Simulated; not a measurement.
# InBi, a composed functional: a self-consistent calculation at fixed positions

Program: an electronic-structure code (development build), plane waves with its own PAW datasets. The cell is a known structure type with other elements put in, at an estimated volume, with no exact symmetry. It was generated, and needn't be a real material.

## Input

Lengths are in Å, energies in eV and positions fractional. Keys for the starting density, mixing and convergence are left out.

```yaml
crystal:
  lattice:
    - [0.03294969, 3.41986096, 3.41899253]
    - [3.44459243, 0.03412242, 3.41782081]
    - [3.43279739, 3.40689419, 0.04591747]
  atoms:
    - { symbol: In, position: [0.249857, 0.279885, 0.237184] }
    - { symbol: Bi, position: [0.997989, 0.978704, 0.004865] }
kpoints:
  mp_grid: { grid: [3, 3, 3], shift: [0, 0, 0] }
magnetization:
  spin_polarized: false
scf:
  occupations: { method: fermi_dirac }
hamiltonian:
  pseudopotentials: { kind: paw }
  xc: { exchange: pbe, correlation: pbe, exx: { coeff: 0.106 } }
basis:
  ecutwfc: 420
```

## Result

The hybrid ran on the mesh above. Its free energy and density were then corrected to a 5×5×5 mesh, by adding the change that a PBE run showed between the two meshes.

- Free energy: -17995.8553 eV per cell, -8997.9276 eV per atom (its zero depends on the PAW datasets)
- Valence electrons: 28
- k-points at the start of the run: 14
- Spin: not polarised

Electrons near each atom are the smooth valence density's integral over a sphere (radii in Å: In 1.40, Bi 1.40). The spheres may overlap, only waves up to 11 Å⁻¹ are summed, and the values aren't ionic charges.

| Atom | Electrons |
|---|---|
| In 1 | 11.42 |
| Bi 2 | 12.92 |

Long-wave Fourier components of the smooth valence density, as its integral over the cell times exp(-iG·r), in electrons:

| h k l | d, Å | Re | Im |
|---|---|---|---|
| 1 1 1 | 3.975 | 11.1 | 10.4 |
| 1 0 0 | 3.924 | 10.1 | -9.04 |
| 0 1 0 | 3.922 | 8.32 | -7.67 |
| 0 0 1 | 3.904 | 10.7 | -9.41 |
| 0 1 1 | 3.422 | 0.64 | 1.82 |
| 1 0 1 | 3.396 | 0.64 | -0.82 |
| 1 1 0 | 3.395 | 0.67 | 2.83 |
| 1 2 1 | 2.426 | 11.6 | -0.32 |
| 1 1 2 | 2.418 | 12.0 | 0.34 |
| 2 1 1 | 2.418 | 12.0 | 0.10 |
| 1 -1 0 | 2.403 | 11.8 | 0.42 |
| 1 0 -1 | 2.394 | 11.9 | -0.23 |
| 0 1 -1 | 2.385 | 11.5 | -0.64 |
| 1 2 2 | 2.074 | 3.41 | -3.85 |

This state isn't known to be the ground state.
